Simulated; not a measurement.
# Ca12O12, PBE +U: a self-consistent calculation at fixed positions

Program: an electronic-structure code (development build), plane waves with its own PAW datasets. The cell is a crystal's, with a point defect. It was generated, and needn't be a real material.

## Input

Lengths are in Å, energies in eV and positions fractional. Keys for the starting density, mixing and convergence are left out.

```yaml
crystal:
  lattice:
    - [0.0, 4.85003915, 4.85003915]
    - [4.85003915, 0.0, 4.85003915]
    - [7.27505873, 7.27505873, 0.0]
  atoms:
    - { symbol: Ca, position: [0.0, 0.0, 0.0] }
    - { symbol: Ca, position: [0.0, 0.0, 0.333333333] }
    - { symbol: Ca, position: [0.008871709, 0.008871709, 0.660752194] }
    - { symbol: Ca, position: [0.008871709, 0.491128291, 0.005914473] }
    - { symbol: Ca, position: [0.0, 0.5, 0.333333333] }
    - { symbol: Ca, position: [0.008871709, 0.491128291, 0.660752194] }
    - { symbol: Ca, position: [0.491128291, 0.008871709, 0.005914473] }
    - { symbol: Ca, position: [0.5, 0.0, 0.333333333] }
    - { symbol: Ca, position: [0.491128291, 0.008871709, 0.660752194] }
    - { symbol: Ca, position: [0.491128291, 0.491128291, 0.005914473] }
    - { symbol: Ca, position: [0.5, 0.5, 0.333333333] }
    - { symbol: Ca, position: [0.5, 0.5, 0.666666667] }
    - { symbol: O, position: [0.25, 0.25, 0.166666667] }
    - { symbol: O, position: [0.25, 0.25, 0.5] }
    - { symbol: O, position: [0.25, 0.25, 0.833333333] }
    - { symbol: O, position: [0.25, 0.75, 0.166666667] }
    - { symbol: O, position: [0.25, 0.75, 0.5] }
    - { symbol: O, position: [0.25, 0.75, 0.833333333] }
    - { symbol: O, position: [0.75, 0.25, 0.166666667] }
    - { symbol: O, position: [0.75, 0.25, 0.5] }
    - { symbol: O, position: [0.75, 0.25, 0.833333333] }
    - { symbol: O, position: [0.75, 0.75, 0.166666667] }
    - { symbol: O, position: [0.75, 0.75, 0.5] }
    - { symbol: O, position: [0.75, 0.75, 0.833333333], spin: 1.0 }
kpoints:
  mp_grid: { grid: [3, 3, 2], shift: [0.0, 0.0, 0.0] }
magnetization:
  spin_polarized: true
scf:
  occupations: { method: gaussian, width: 0.0305 }
hamiltonian:
  pseudopotentials: { kind: paw }
  xc: pbe
  hubbard:
    projectors: all-electron-ortho-atomic
    sites: [{ species: O, l: p, u_eff: 6.25 }]
basis:
  ecutwfc: 420
total_charge: 1
```

## Result

- Free energy: -28642.2025 eV per cell, -1193.4251 eV per atom (its zero depends on the PAW datasets)
- Energy extrapolated to zero smearing: -28642.2025 eV per cell
- Valence electrons: 191
- k-points at the start of the run: 8
- Spin: collinear
- Total spin moment of the cell: about 1.0 μB

Electrons near each atom are the smooth valence density's integral over a sphere (radii in Å: Ca 1.40, O 0.95). The spheres may overlap, only waves up to 11 Å⁻¹ are summed, and the values aren't ionic charges. The spin moments are the program's own, from other spheres that don't overlap.

| Atom | Electrons | Spin moment, μB |
|---|---|---|
| Ca 1 | 8.55 | 0.00 |
| Ca 2 | 8.55 | 0.00 |
| Ca 3 | 8.55 | 0.00 |
| Ca 4 | 8.55 | 0.00 |
| Ca 5 | 8.55 | 0.00 |
| Ca 6 | 8.55 | 0.00 |
| Ca 7 | 8.55 | 0.00 |
| Ca 8 | 8.55 | 0.00 |
| Ca 9 | 8.55 | 0.00 |
| Ca 10 | 8.55 | 0.00 |
| Ca 11 | 8.55 | 0.00 |
| Ca 12 | 8.55 | 0.00 |
| O 13 | 5.75 | 0.01 |
| O 14 | 5.75 | 0.01 |
| O 15 | 5.73 | 0.00 |
| O 16 | 5.73 | 0.00 |
| O 17 | 5.73 | 0.00 |
| O 18 | 5.73 | 0.00 |
| O 19 | 5.73 | 0.00 |
| O 20 | 5.73 | 0.00 |
| O 21 | 5.73 | 0.00 |
| O 22 | 5.73 | 0.01 |
| O 23 | 5.73 | 0.01 |
| O 24 | 5.47 | 0.88 |

Long-wave Fourier components of the smooth valence density, as its integral over the cell times exp(-iG·r), in electrons:

| h k l | d, Å | Re | Im |
|---|---|---|---|
| 0 0 1 | 8.400 | -0.99 | -1.72 |
| 1 1 1 | 5.940 | 1.21 | 2.10 |
| 0 1 1 | 5.600 | 1.20 | -0.69 |
| 1 0 1 | 5.600 | 1.20 | -0.69 |
| 1 0 0 | 5.600 | 0.00 | -3.00 |
| 0 1 0 | 5.600 | 0.00 | -3.00 |
| 1 1 2 | 4.850 | -1.36 | 2.35 |
| 1 1 0 | 4.850 | 0.37 | 0.00 |
| 0 0 2 | 4.200 | 1.45 | -2.52 |
| 0 1 2 | 4.075 | -0.31 | -0.18 |
| 1 0 2 | 4.075 | -0.31 | -0.18 |
| 1 0 -1 | 4.075 | -1.42 | -0.82 |
| 0 1 -1 | 4.075 | -1.42 | -0.82 |
| 1 1 3 | 3.429 | -0.04 | 0.00 |

This state isn't known to be the ground state.
